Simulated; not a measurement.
# ReRh2Ge2, LDA +U with spin-orbit coupling: a self-consistent calculation at fixed positions

Program: an electronic-structure code (development build), plane waves with its own PAW datasets. The cell is a crystal's, with a point defect. It was generated, and needn't be a real material.

## Input

Lengths are in Å, energies in eV and positions fractional. Keys for the starting density, mixing and convergence are left out.

```yaml
crystal:
  lattice:
    - [0.009972, 3.82087, 0.004201]
    - [3.802081, 0.009972, 0.006129]
    - [1.89838, 1.91018, -4.731]
  atoms:
    - { symbol: Re, position: [0.982473, 0.998272, 0.004164], spin: 2, spin_axis: [0.34872, 0.35089, -0.86906] }
    - { symbol: Rh, position: [0.735363, 0.252285, 0.489657], spin: 1, spin_axis: [0.34872, 0.35089, -0.86906] }
    - { symbol: Rh, position: [0.23216, 0.743857, 0.505189], spin: 1, spin_axis: [0.34872, 0.35089, -0.86906] }
    - { symbol: Ge, position: [0.389804, 0.378372, 0.258827] }
    - { symbol: Ge, position: [0.622253, 0.620212, 0.762905] }
kpoints:
  mp_grid: { grid: [5, 5, 4], shift: [0.0, 0.5, 0.0] }
magnetization:
  noncollinear: true
  spin_orbit: true
scf:
  occupations: { method: fermi_dirac, width: 0.1036 }
hamiltonian:
  pseudopotentials: { kind: paw_fr }
  xc: lda
  hubbard:
    projectors: all-electron-ortho-atomic
    sites:
      - { species: Re, l: d, u_eff: 1.78 }
      - { species: Rh, l: d, u_eff: 2.18 }
basis:
  ecutwfc: 420
```

## Result

- Free energy: -31618.3327 eV per cell, -6323.6665 eV per atom (its zero depends on the PAW datasets)
- Energy extrapolated to zero smearing: -31618.3002 eV per cell
- Valence electrons: 77
- k-points at the start of the run: 100
- Spin: spinor wavefunctions
- Total spin moment of the cell: about (0.0, 0.0, -2.4) μB

Electrons near each atom are the smooth valence density's integral over a sphere (radii in Å: Re 1.40, Rh 1.40, Ge 1.40). The spheres may overlap, only waves up to 11 Å⁻¹ are summed, and the values aren't ionic charges. The spin moments are the program's own, under a smooth weight round each atom that overlaps its neighbours', so an atom can show some of a neighbour's spin and they needn't add up to the total.

| Atom | Electrons | Spin moment (x, y, z), μB |
|---|---|---|
| Re 1 | 13.31 | 0.01, 0.01, -1.51 |
| Rh 2 | 17.19 | 0.00, 0.00, -0.17 |
| Rh 3 | 17.12 | 0.00, 0.00, -0.17 |
| Ge 4 | 14.47 | 0.00, 0.00, -0.01 |
| Ge 5 | 14.06 | 0.00, 0.00, -0.01 |

Eigenvalues of the Hubbard occupation matrices (spin and orbital together):

- Re 1 5d: 0.26 0.31 0.32 0.37 0.55 0.73 0.80 0.84 0.90 0.93
- Rh 2 4d: 0.75 0.83 0.85 0.85 0.86 0.86 0.87 0.88 0.89 0.92
- Rh 3 4d: 0.75 0.83 0.85 0.85 0.85 0.86 0.87 0.88 0.89 0.91

Long-wave Fourier components of the smooth valence density, as its integral over the cell times exp(-iG·r), in electrons:

| h k l | d, Å | Re | Im |
|---|---|---|---|
| 0 0 1 | 4.736 | -16.1 | -0.79 |
| 1 0 0 | 3.546 | -5.92 | 1.69 |
| 1 0 1 | 3.541 | -3.67 | 2.43 |
| 0 1 0 | 3.532 | -6.34 | 0.03 |
| 0 1 1 | 3.525 | -5.64 | 0.78 |
| 1 1 1 | 2.702 | 5.81 | -3.74 |
| 1 -1 0 | 2.688 | 5.83 | -1.82 |
| 1 0 -1 | 2.437 | 16.4 | 1.12 |
| 0 1 -1 | 2.433 | 19.2 | 1.07 |
| 1 0 2 | 2.431 | 16.9 | -1.98 |
| 0 1 2 | 2.425 | 19.4 | -1.79 |
| 0 0 2 | 2.368 | 6.42 | 2.51 |
| 1 1 0 | 2.351 | 23.9 | 2.62 |
| 1 1 2 | 2.343 | 21.5 | 3.04 |

This state isn't known to be the ground state.
